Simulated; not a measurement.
# Ge2Zn2P4Cd, PBE: a self-consistent calculation at fixed positions

Program: an electronic-structure code (development build), plane waves with its own PAW datasets. The cell is a crystal's, with a point defect. It was generated, and needn't be a real material.

## Input

Lengths are in Å, energies in eV and positions fractional. Keys for the starting density, mixing and convergence are left out.

```yaml
crystal:
  lattice:
    - [-0.00909, 5.851043, 0.023173]
    - [5.851079, -0.00909, 0.067352]
    - [2.854629, 2.898143, -5.65399]
  atoms:
    - { symbol: Ge, position: [0.505582, 0.501335, 0.036354] }
    - { symbol: Ge, position: [0.270608, 0.70541, 0.479195] }
    - { symbol: Zn, position: [0.012251, 0.002285, 0.982696] }
    - { symbol: Zn, position: [0.717446, 0.203685, 0.533165] }
    - { symbol: P, position: [0.371095, 0.396564, 0.794071] }
    - { symbol: P, position: [0.585081, 0.145472, 0.22663] }
    - { symbol: P, position: [0.882005, 0.854989, 0.749216] }
    - { symbol: P, position: [0.107088, 0.649266, 0.237694] }
    - { symbol: Cd, position: [0.705342, 0.62628, 0.410986] }
kpoints:
  mp_grid: { grid: [4, 4, 3], shift: [0.5, 0.5, 0.5] }
magnetization:
  spin_polarized: false
scf:
  occupations: { method: fermi_dirac }
  lower_state_search: "off"
hamiltonian:
  pseudopotentials: { kind: paw }
  xc: pbe
basis:
  ecutwfc: 420
```

## Result

- Free energy: -26501.3631 eV per cell, -2944.5959 eV per atom (its zero depends on the PAW datasets)
- Energy extrapolated to zero smearing: -26501.3113 eV per cell
- Valence electrons: 92
- k-points at the start of the run: 24
- Spin: not polarised

Electrons near each atom are the smooth valence density's integral over a sphere (radii in Å: Ge 1.40, Zn 1.40, P 1.39, Cd 1.40). The spheres may overlap, only waves up to 11 Å⁻¹ are summed, and the values aren't ionic charges.

| Atom | Electrons |
|---|---|
| Ge 1 | 13.13 |
| Ge 2 | 12.95 |
| Zn 3 | 11.24 |
| Zn 4 | 11.28 |
| P 5 | 4.60 |
| P 6 | 4.54 |
| P 7 | 4.38 |
| P 8 | 4.93 |
| Cd 9 | 19.41 |

Long-wave Fourier components of the smooth valence density, as its integral over the cell times exp(-iG·r), in electrons:

| h k l | d, Å | Re | Im |
|---|---|---|---|
| 0 0 1 | 5.698 | -13.1 | -10.5 |
| 0 1 0 | 5.254 | -14.6 | 14.5 |
| 1 0 0 | 5.222 | -10.2 | 13.8 |
| 1 0 1 | 5.188 | 10.3 | -6.47 |
| 0 1 1 | 5.156 | 18.0 | -2.21 |
| 1 -1 0 | 4.144 | 15.1 | -5.13 |
| 1 1 1 | 4.130 | -0.24 | 8.96 |
| 1 1 0 | 3.380 | 30.0 | 0.89 |
| 1 -1 1 | 3.368 | 21.5 | -0.01 |
| 1 -1 -1 | 3.334 | 30.6 | 0.42 |
| 1 1 2 | 3.310 | 43.8 | -18.7 |
| 0 1 -1 | 3.220 | -0.67 | -19.2 |
| 1 0 -1 | 3.198 | 0.70 | -15.9 |
| 1 0 2 | 3.174 | -10.0 | 6.61 |

This state isn't known to be the ground state.
